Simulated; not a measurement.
# Cl4O16Cu8As4, r2SCAN: a self-consistent calculation at fixed positions

Program: an electronic-structure code (development build), plane waves with its own PAW datasets. The cell is strained, with displaced atoms. It was generated, and needn't be a real material.

## Input

Lengths are in Å, energies in eV and positions fractional. Keys for the starting density, mixing and convergence are left out.

```yaml
crystal:
  lattice:
    - [6.992255, 0.081917, -0.081246]
    - [0.078487, 6.623646, 0.005702]
    - [-0.312351, 0.006234, 9.787627]
  atoms:
    - { symbol: Cl, position: [0.226327, 0.230129, 0.416515] }
    - { symbol: Cl, position: [0.244474, 0.243822, 0.915074] }
    - { symbol: Cl, position: [0.756892, 0.738692, 0.082947] }
    - { symbol: Cl, position: [0.745155, 0.748578, 0.585028] }
    - { symbol: O, position: [0.194675, 0.552759, 0.168826] }
    - { symbol: O, position: [0.203148, 0.558137, 0.661826] }
    - { symbol: O, position: [0.772858, 0.050633, 0.358331] }
    - { symbol: O, position: [0.792062, 0.035043, 0.84315] }
    - { symbol: O, position: [0.79483, 0.441522, 0.353776] }
    - { symbol: O, position: [0.81417, 0.450111, 0.84917] }
    - { symbol: O, position: [0.202993, 0.965678, 0.141494] }
    - { symbol: O, position: [0.196706, 0.948009, 0.659084] }
    - { symbol: Cu, position: [0.019367, 0.977785, 0.000436] }
    - { symbol: Cu, position: [0.00728, 0.981809, 0.507677] }
    - { symbol: Cu, position: [0.986808, 0.520428, 0.999799] }
    - { symbol: Cu, position: [0.991122, 0.501204, 0.498799] }
    - { symbol: O, position: [0.451472, 0.742208, 0.336872] }
    - { symbol: O, position: [0.450185, 0.750579, 0.841651] }
    - { symbol: O, position: [0.537593, 0.254734, 0.162351] }
    - { symbol: O, position: [0.567674, 0.251765, 0.674277] }
    - { symbol: O, position: [0.047996, 0.736769, 0.38197] }
    - { symbol: O, position: [0.063035, 0.740497, 0.871175] }
    - { symbol: O, position: [0.927773, 0.266537, 0.122136] }
    - { symbol: O, position: [0.928152, 0.248137, 0.61522] }
    - { symbol: Cu, position: [0.256454, 0.254724, 0.158179] }
    - { symbol: Cu, position: [0.291902, 0.234832, 0.685053] }
    - { symbol: Cu, position: [0.711041, 0.756304, 0.316101] }
    - { symbol: Cu, position: [0.723475, 0.744457, 0.825181] }
    - { symbol: As, position: [0.250451, 0.76227, 0.247416] }
    - { symbol: As, position: [0.239636, 0.750104, 0.759854] }
    - { symbol: As, position: [0.745043, 0.249334, 0.249101] }
    - { symbol: As, position: [0.771594, 0.246394, 0.747165] }
kpoints:
  mp_grid: { grid: [3, 3, 2], shift: [0.0, 0.5, 0.5] }
magnetization:
  spin_polarized: false
scf:
  occupations: { method: fermi_dirac }
  lower_state_search: "off"
hamiltonian:
  pseudopotentials: { kind: paw }
  xc: r2scan
basis:
  ecutwfc: 500
```

## Result

- Free energy: -85924.3206 eV per cell, -2685.1350 eV per atom (its zero depends on the PAW datasets)
- Energy extrapolated to zero smearing: -85923.8749 eV per cell
- Valence electrons: 336
- k-points at the start of the run: 9
- Spin: not polarised

Electrons near each atom are the smooth valence density's integral over a sphere (radii in Å: Cl 1.28, O 0.95, Cu 1.40, As 1.40). The spheres may overlap, only waves up to 11 Å⁻¹ are summed, and the values aren't ionic charges.

| Atom | Electrons |
|---|---|
| Cl 1 | 6.24 |
| Cl 2 | 6.29 |
| Cl 3 | 6.31 |
| Cl 4 | 6.25 |
| O 5 | 5.86 |
| O 6 | 5.86 |
| O 7 | 5.76 |
| O 8 | 5.79 |
| O 9 | 5.82 |
| O 10 | 5.82 |
| O 11 | 5.82 |
| O 12 | 5.86 |
| Cu 13 | 18.68 |
| Cu 14 | 18.55 |
| Cu 15 | 18.69 |
| Cu 16 | 18.56 |
| O 17 | 5.85 |
| O 18 | 5.83 |
| O 19 | 5.80 |
| O 20 | 5.94 |
| O 21 | 5.61 |
| O 22 | 5.84 |
| O 23 | 5.65 |
| O 24 | 5.75 |
| Cu 25 | 18.65 |
| Cu 26 | 18.46 |
| Cu 27 | 18.69 |
| Cu 28 | 18.65 |
| As 29 | 16.45 |
| As 30 | 17.39 |
| As 31 | 16.55 |
| As 32 | 17.08 |

Long-wave Fourier components of the smooth valence density, as its integral over the cell times exp(-iG·r), in electrons:

| h k l | d, Å | Re | Im |
|---|---|---|---|
| 0 0 1 | 9.783 | 4.40 | 2.78 |
| 1 0 0 | 6.985 | 74.2 | 0.90 |
| 0 1 0 | 6.622 | 1.59 | 6.93 |
| 1 0 -1 | 5.805 | 0.17 | -7.72 |
| 1 0 1 | 5.571 | 1.99 | -3.38 |
| 0 1 1 | 5.489 | -1.68 | 4.31 |
| 0 1 -1 | 5.479 | -2.03 | -0.42 |
| 0 0 2 | 4.892 | -34.8 | -0.94 |
| 1 1 0 | 4.863 | -12.9 | -3.59 |
| 1 -1 0 | 4.750 | 7.69 | -11.4 |
| 1 1 -1 | 4.406 | -1.58 | -1.98 |
| 1 -1 -1 | 4.326 | -1.24 | -5.60 |
| 1 1 1 | 4.306 | -6.77 | 1.73 |
| 1 -1 1 | 4.222 | 8.73 | -3.81 |

This state isn't known to be the ground state.
